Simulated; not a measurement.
# TeO2Tb2, PBE +U: a self-consistent calculation at fixed positions

Program: an electronic-structure code (development build), plane waves with its own PAW datasets. The cell matches entry 1522152 of the Crystallography Open Database, at 1.022 times its volume per atom.

## Input

Lengths are in Å, energies in eV and positions fractional. Keys for the starting density, mixing and convergence are left out.

```yaml
crystal:
  lattice:
    - [0.0, 3.967631, 0.0]
    - [3.967631, 0.0, 0.0]
    - [1.983815, 1.983815, -6.272421]
  atoms:
    - { symbol: Te, position: [0.0, 0.0, 0.0] }
    - { symbol: O, position: [0.25, 0.75, 0.5] }
    - { symbol: O, position: [0.75, 0.25, 0.5] }
    - { symbol: Tb, position: [0.33894, 0.33894, 0.32212], spin: 6.0 }
    - { symbol: Tb, position: [0.66106, 0.66106, 0.67788], spin: 6.0 }
kpoints:
  mp_grid: { grid: [5, 5, 3], shift: [0.0, 0.0, 0.5] }
magnetization:
  spin_polarized: true
scf:
  occupations: { method: fermi_dirac }
hamiltonian:
  pseudopotentials: { kind: paw }
  xc: pbe
  hubbard:
    projectors: all-electron-ortho-atomic
    sites: [{ species: Tb, l: f, u_eff: 3.71 }]
    double_counting: amf
basis:
  ecutwfc: 420
```

## Result

- Free energy: -28015.9629 eV per cell, -5603.1926 eV per atom (its zero depends on the PAW datasets)
- Energy extrapolated to zero smearing: -28015.9563 eV per cell
- Valence electrons: 66
- k-points at the start of the run: 38 (the crystal's symmetry wasn't imposed)
- Spin: collinear, with every site's spin moment under 0.01 μB

Electrons near each atom are the smooth valence density's integral over a sphere (radii in Å: Te 1.40, O 0.95, Tb 1.40). The spheres may overlap, only waves up to 11 Å⁻¹ are summed, and the values aren't ionic charges.

| Atom | Electrons |
|---|---|
| Te 1 | 14.19 |
| O 2 | 5.73 |
| O 3 | 5.73 |
| Tb 4 | 16.79 |
| Tb 5 | 16.79 |

Long-wave Fourier components of the smooth valence density, as its integral over the cell times exp(-iG·r), in electrons:

| h k l | d, Å | Re | Im |
|---|---|---|---|
| 0 0 1 | 6.272 | -11.8 | 0.00 |
| 0 1 0 | 3.783 | -2.89 | 0.00 |
| 1 0 0 | 3.783 | -2.90 | 0.00 |
| 0 1 1 | 3.783 | -2.89 | 0.00 |
| 1 0 1 | 3.783 | -2.90 | 0.00 |
| 0 0 2 | 3.136 | 4.47 | 0.00 |
| 0 1 -1 | 2.878 | 31.3 | 0.00 |
| 1 0 -1 | 2.878 | 31.3 | 0.00 |
| 0 1 2 | 2.878 | 31.3 | 0.00 |
| 1 0 2 | 2.878 | 31.3 | 0.00 |
| 1 -1 0 | 2.805 | 21.9 | 0.00 |
| 1 1 1 | 2.805 | 21.9 | 0.00 |
| 1 1 0 | 2.561 | 7.28 | 0.00 |
| 1 -1 1 | 2.561 | 7.28 | 0.00 |

This state isn't known to be the ground state. An open f shell has many self-consistent states, and a run often ends in a higher one.
